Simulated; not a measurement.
# Cl4Bi2Ag2S2, HSE06: a self-consistent calculation at fixed positions

Program: an electronic-structure code (development build), plane waves with its own PAW datasets. The cell matches entry 1509234 of the Crystallography Open Database, at 1.008 times its volume per atom.

## Input

Lengths are in Å, energies in eV and positions fractional. Keys for the starting density, mixing and convergence are left out.

```yaml
crystal:
  lattice:
    - [3.98186, 0.0, 0.0]
    - [1.99093, -6.87475, 0.0]
    - [0.0, 0.0, -8.848132]
  atoms:
    - { symbol: Cl, position: [0.34378, 0.31244, 0.43785] }
    - { symbol: Cl, position: [0.65622, 0.68756, 0.93785] }
    - { symbol: Cl, position: [0.65622, 0.68756, 0.56215] }
    - { symbol: Cl, position: [0.34378, 0.31244, 0.06215] }
    - { symbol: Bi, position: [0.29152, 0.41696, 0.75] }
    - { symbol: Bi, position: [0.70848, 0.58304, 0.25] }
    - { symbol: Ag, position: [0.0, 0.0, 0.5] }
    - { symbol: Ag, position: [0.0, 0.0, 0.0] }
    - { symbol: S, position: [0.91903, 0.16194, 0.75] }
    - { symbol: S, position: [0.08097, 0.83806, 0.25] }
kpoints:
  mp_grid: { grid: [3, 2, 1], shift: [0, 0, 0] }
magnetization:
  spin_polarized: false
scf:
  occupations: { method: gaussian, width: 0.0608 }
hamiltonian:
  pseudopotentials: { kind: paw }
  xc: hse06
basis:
  ecutwfc: 420
```

## Result

The hybrid ran on the mesh above. Its free energy and density were then corrected to a 5×3×2 mesh, by adding the change that a PBE run showed between the two meshes.

- Free energy: -46120.2600 eV per cell, -4612.0260 eV per atom (its zero depends on the PAW datasets)
- Valence electrons: 108
- k-points at the start of the run: 4
- Spin: not polarised

Electrons near each atom are the smooth valence density's integral over a sphere (radii in Å: Cl 1.28, Bi 1.40, Ag 1.40, S 1.32). The spheres may overlap, only waves up to 11 Å⁻¹ are summed, and the values aren't ionic charges.

| Atom | Electrons |
|---|---|
| Cl 1 | 6.20 |
| Cl 2 | 6.20 |
| Cl 3 | 6.20 |
| Cl 4 | 6.20 |
| Bi 5 | 12.51 |
| Bi 6 | 12.51 |
| Ag 7 | 17.98 |
| Ag 8 | 17.98 |
| S 9 | 5.38 |
| S 10 | 5.38 |

Long-wave Fourier components of the smooth valence density, as its integral over the cell times exp(-iG·r), in electrons:

| h k l | d, Å | Re | Im |
|---|---|---|---|
| 0 1 0 | 6.875 | 8.58 | 0.00 |
| 0 1 1 | 5.429 | 11.6 | 0.00 |
| 0 1 -1 | 5.429 | -11.6 | 0.00 |
| 0 0 2 | 4.424 | 16.3 | 0.00 |
| 1 0 0 | 3.825 | 20.4 | 0.00 |
| 1 1 0 | 3.825 | 20.4 | 0.00 |
| 0 1 2 | 3.720 | 36.5 | 0.00 |
| 0 1 -2 | 3.720 | 36.5 | 0.00 |
| 1 0 1 | 3.511 | 8.75 | 0.00 |
| 1 0 -1 | 3.511 | -8.75 | 0.00 |
| 1 1 1 | 3.511 | -8.75 | 0.00 |
| 1 1 -1 | 3.511 | 8.75 | 0.00 |
| 0 2 0 | 3.437 | 21.8 | 0.00 |
| 0 2 1 | 3.204 | -5.09 | 0.00 |

This state isn't known to be the ground state.
